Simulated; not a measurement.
# Co2P2S2, PBE0: a self-consistent calculation at fixed positions

Program: an electronic-structure code (development build), plane waves with its own PAW datasets. The cell is a known structure type with other elements put in, then strained and with its atoms displaced. It was generated, and needn't be a real material.

## Input

Lengths are in Å, energies in eV and positions fractional. Keys for the starting density, mixing and convergence are left out.

```yaml
crystal:
  lattice:
    - [4.445855, -0.000921, -0.000248]
    - [-0.001106, 5.339025, 0.000509]
    - [-0.000183, 0.000314, 3.290537]
  atoms:
    - { symbol: Co, position: [0.297097, 0.995228, 0.004461], spin: 3.0 }
    - { symbol: Co, position: [0.722771, 0.48606, 0.525082], spin: -3.0 }
    - { symbol: P, position: [0.052234, 0.365618, 0.04351] }
    - { symbol: P, position: [0.937996, 0.871417, 0.463343] }
    - { symbol: S, position: [0.44227, 0.638527, 0.974871] }
    - { symbol: S, position: [0.544765, 0.131768, 0.506552] }
kpoints:
  mp_grid: { grid: [4, 4, 6], shift: [0, 0, 0] }
magnetization:
  spin_polarized: true
scf:
  occupations: { method: cold, width: 0.0277 }
hamiltonian:
  pseudopotentials: { kind: paw }
  xc: pbe0
total_charge: -2
basis:
  ecutwfc: 420
```

## Result

- Free energy: -13540.2714 eV per cell, -2256.7119 eV per atom (its zero depends on the PAW datasets)
- Energy extrapolated to zero smearing: -13540.2714 eV per cell
- Valence electrons: 58
- k-points at the start of the run: 52
- Spin: collinear
- Total spin moment of the cell: about -2.0 μB

Electrons near each atom are the smooth valence density's integral over a sphere (radii in Å: Co 1.39, P 1.39, S 1.32). The spheres may overlap, only waves up to 11 Å⁻¹ are summed, and the values aren't ionic charges. The spin moments are the program's own, from other spheres that don't overlap.

| Atom | Electrons | Spin moment, μB |
|---|---|---|
| Co 1 | 18.21 | -1.05 |
| Co 2 | 18.04 | -0.97 |
| P 3 | 5.04 | 0.04 |
| P 4 | 5.01 | 0.04 |
| S 5 | 6.12 | -0.04 |
| S 6 | 6.22 | -0.04 |

Long-wave Fourier components of the smooth valence density, as its integral over the cell times exp(-iG·r), in electrons:

| h k l | d, Å | Re | Im |
|---|---|---|---|
| 0 1 0 | 5.339 | 0.30 | -0.83 |
| 1 0 0 | 4.446 | -8.62 | 0.29 |
| 1 -1 0 | 3.417 | -3.64 | -23.8 |
| 1 1 0 | 3.416 | 0.11 | -23.8 |
| 0 0 1 | 3.291 | 0.12 | 1.30 |
| 0 1 1 | 2.801 | 19.2 | 0.33 |
| 0 1 -1 | 2.801 | 19.4 | 5.13 |
| 0 2 0 | 2.670 | 22.9 | 1.32 |
| 1 0 -1 | 2.645 | 0.68 | -23.9 |
| 1 0 1 | 2.645 | -3.47 | -26.2 |
| 1 -1 -1 | 2.370 | -5.03 | 3.62 |
| 1 -1 1 | 2.370 | -2.33 | 3.93 |
| 1 1 1 | 2.370 | -3.19 | -2.60 |
| 1 1 -1 | 2.370 | -6.17 | -4.32 |

This state isn't known to be the ground state. A hybrid can settle in a wrong state on a partly filled d or f shell, so these values are doubtful.
